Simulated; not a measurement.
# Ba6As8Li8, r2SCAN: a self-consistent calculation at fixed positions

Program: an electronic-structure code (development build), plane waves with its own PAW datasets. The cell is strained, with displaced atoms. It was generated, and needn't be a real material.

## Input

Lengths are in Å, energies in eV and positions fractional. Keys for the starting density, mixing and convergence are left out.

```yaml
crystal:
  lattice:
    - [-0.013908, 7.107163, -0.016944]
    - [9.280205, -0.018238, -0.0499]
    - [2.354588, 3.567496, -7.784216]
  atoms:
    - { symbol: Ba, position: [0.020128, 0.998357, 0.014919] }
    - { symbol: Ba, position: [0.013352, 0.503285, 0.987505] }
    - { symbol: Ba, position: [0.663751, 0.079112, 0.735508] }
    - { symbol: Ba, position: [0.617622, 0.555106, 0.762214] }
    - { symbol: Ba, position: [0.33343, 0.458856, 0.2774] }
    - { symbol: Ba, position: [0.355155, 0.941649, 0.256097] }
    - { symbol: As, position: [0.628683, 0.223641, 0.007991] }
    - { symbol: As, position: [0.66497, 0.726969, 0.998154] }
    - { symbol: As, position: [0.332744, 0.230083, 0.006548] }
    - { symbol: As, position: [0.332429, 0.746721, 0.020561] }
    - { symbol: As, position: [0.223698, 0.098664, 0.569359] }
    - { symbol: As, position: [0.206363, 0.588899, 0.58008] }
    - { symbol: As, position: [0.770898, 0.398271, 0.424271] }
    - { symbol: As, position: [0.811618, 0.900727, 0.382674] }
    - { symbol: Li, position: [0.637765, 0.165925, 0.356223] }
    - { symbol: Li, position: [0.599267, 0.658467, 0.37282] }
    - { symbol: Li, position: [0.029159, 0.157648, 0.348463] }
    - { symbol: Li, position: [0.025224, 0.641634, 0.334107] }
    - { symbol: Li, position: [0.368071, 0.347571, 0.646222] }
    - { symbol: Li, position: [0.380349, 0.851782, 0.635719] }
    - { symbol: Li, position: [0.988528, 0.337455, 0.619454] }
    - { symbol: Li, position: [0.035359, 0.864041, 0.597622] }
kpoints:
  mp_grid: { grid: [3, 2, 3], shift: [0.5, 0.5, 0.5] }
magnetization:
  spin_polarized: false
scf:
  occupations: { method: fermi_dirac }
  lower_state_search: "off"
hamiltonian:
  pseudopotentials: { kind: paw }
  xc: r2scan
basis:
  ecutwfc: 500
```

## Result

- Free energy: -76365.4350 eV per cell, -3471.1561 eV per atom (its zero depends on the PAW datasets)
- Energy extrapolated to zero smearing: -76365.4329 eV per cell
- Valence electrons: 204
- k-points at the start of the run: 9
- Spin: not polarised

Electrons near each atom are the smooth valence density's integral over a sphere (radii in Å: Ba 1.40, As 1.40, Li 1.40). The spheres may overlap, only waves up to 11 Å⁻¹ are summed, and the values aren't ionic charges.

| Atom | Electrons |
|---|---|
| Ba 1 | 7.44 |
| Ba 2 | 7.38 |
| Ba 3 | 7.43 |
| Ba 4 | 7.42 |
| Ba 5 | 7.48 |
| Ba 6 | 7.49 |
| As 7 | 14.52 |
| As 8 | 14.27 |
| As 9 | 14.55 |
| As 10 | 14.35 |
| As 11 | 14.15 |
| As 12 | 14.19 |
| As 13 | 14.14 |
| As 14 | 14.14 |
| Li 15 | 2.66 |
| Li 16 | 2.70 |
| Li 17 | 2.69 |
| Li 18 | 2.76 |
| Li 19 | 2.71 |
| Li 20 | 2.61 |
| Li 21 | 2.72 |
| Li 22 | 2.73 |

Long-wave Fourier components of the smooth valence density, as its integral over the cell times exp(-iG·r), in electrons:

| h k l | d, Å | Re | Im |
|---|---|---|---|
| 0 1 0 | 8.865 | 0.76 | -1.34 |
| 0 0 1 | 7.763 | 8.38 | -7.28 |
| 0 1 1 | 6.947 | 6.98 | -1.61 |
| 1 0 1 | 6.474 | -20.8 | -1.47 |
| 1 0 0 | 6.450 | -17.2 | -6.49 |
| 1 -1 0 | 5.564 | 0.98 | -4.37 |
| 1 1 1 | 5.551 | -3.46 | -0.75 |
| 0 1 -1 | 5.136 | -0.93 | 7.61 |
| 1 -1 1 | 4.956 | 1.51 | -3.34 |
| 1 1 0 | 4.926 | 1.86 | 2.80 |
| 0 2 1 | 4.459 | -21.5 | -10.2 |
| 0 2 0 | 4.433 | -8.20 | -12.1 |
| 1 1 2 | 4.193 | -4.66 | -6.46 |
| 1 0 2 | 4.193 | -45.0 | -5.27 |

This state isn't known to be the ground state.
